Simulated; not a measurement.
# S2ErRb, PBE: a self-consistent calculation at fixed positions

Program: an electronic-structure code (development build), plane waves with its own PAW datasets. The cell is a known structure type with other elements put in, then strained and with its atoms displaced. It was generated, and needn't be a real material.

## Input

Lengths are in Å, energies in eV and positions fractional. Keys for the starting density, mixing and convergence are left out.

```yaml
crystal:
  lattice:
    - [4.117554, -0.034068, 0.005822]
    - [-2.088281, 3.610458, 0.097041]
    - [-2.058064, 1.423933, 7.60138]
  atoms:
    - { symbol: S, position: [0.310298, 0.750348, 0.742475] }
    - { symbol: S, position: [0.824865, 0.268407, 0.30081] }
    - { symbol: Er, position: [0.504897, 0.47599, 0.499986] }
    - { symbol: Rb, position: [0.988626, 0.989502, 0.002601] }
kpoints:
  mp_grid: { grid: [5, 5, 3], shift: [0.5, 0.5, 0.0] }
magnetization:
  spin_polarized: false
scf:
  occupations: { method: fermi_dirac }
  lower_state_search: "off"
hamiltonian:
  pseudopotentials: { kind: paw }
  xc: pbe
basis:
  ecutwfc: 420
```

## Result

- Free energy: -17163.5308 eV per cell, -4290.8827 eV per atom (its zero depends on the PAW datasets)
- Energy extrapolated to zero smearing: -17163.2228 eV per cell
- Valence electrons: 43
- k-points at the start of the run: 38
- Spin: not polarised

Electrons near each atom are the smooth valence density's integral over a sphere (radii in Å: S 1.32, Er 1.40, Rb 1.40). The spheres may overlap, only waves up to 11 Å⁻¹ are summed, and the values aren't ionic charges.

| Atom | Electrons |
|---|---|
| S 1 | 5.26 |
| S 2 | 5.32 |
| Er 3 | 19.82 |
| Rb 4 | 7.52 |

Long-wave Fourier components of the smooth valence density, as its integral over the cell times exp(-iG·r), in electrons:

| h k l | d, Å | Re | Im |
|---|---|---|---|
| 0 0 1 | 7.562 | -14.4 | 0.16 |
| 0 0 2 | 3.781 | 15.1 | 1.70 |
| 1 -1 -1 | 3.567 | -9.29 | 2.67 |
| 1 0 0 | 3.520 | -10.5 | 0.70 |
| 0 1 0 | 3.515 | -11.0 | -2.05 |
| 0 1 1 | 3.478 | 14.1 | 3.90 |
| 1 -1 0 | 3.405 | 14.1 | -0.45 |
| 1 0 -1 | 3.356 | 14.2 | 1.76 |
| 1 -1 -2 | 3.072 | 24.0 | -2.96 |
| 1 0 1 | 3.049 | 23.4 | -3.11 |
| 0 1 -1 | 2.959 | 23.5 | 2.90 |
| 0 1 2 | 2.894 | -8.07 | -2.70 |
| 1 -1 1 | 2.785 | -9.08 | 2.04 |
| 1 0 -2 | 2.754 | -8.59 | 0.57 |

This state isn't known to be the ground state.
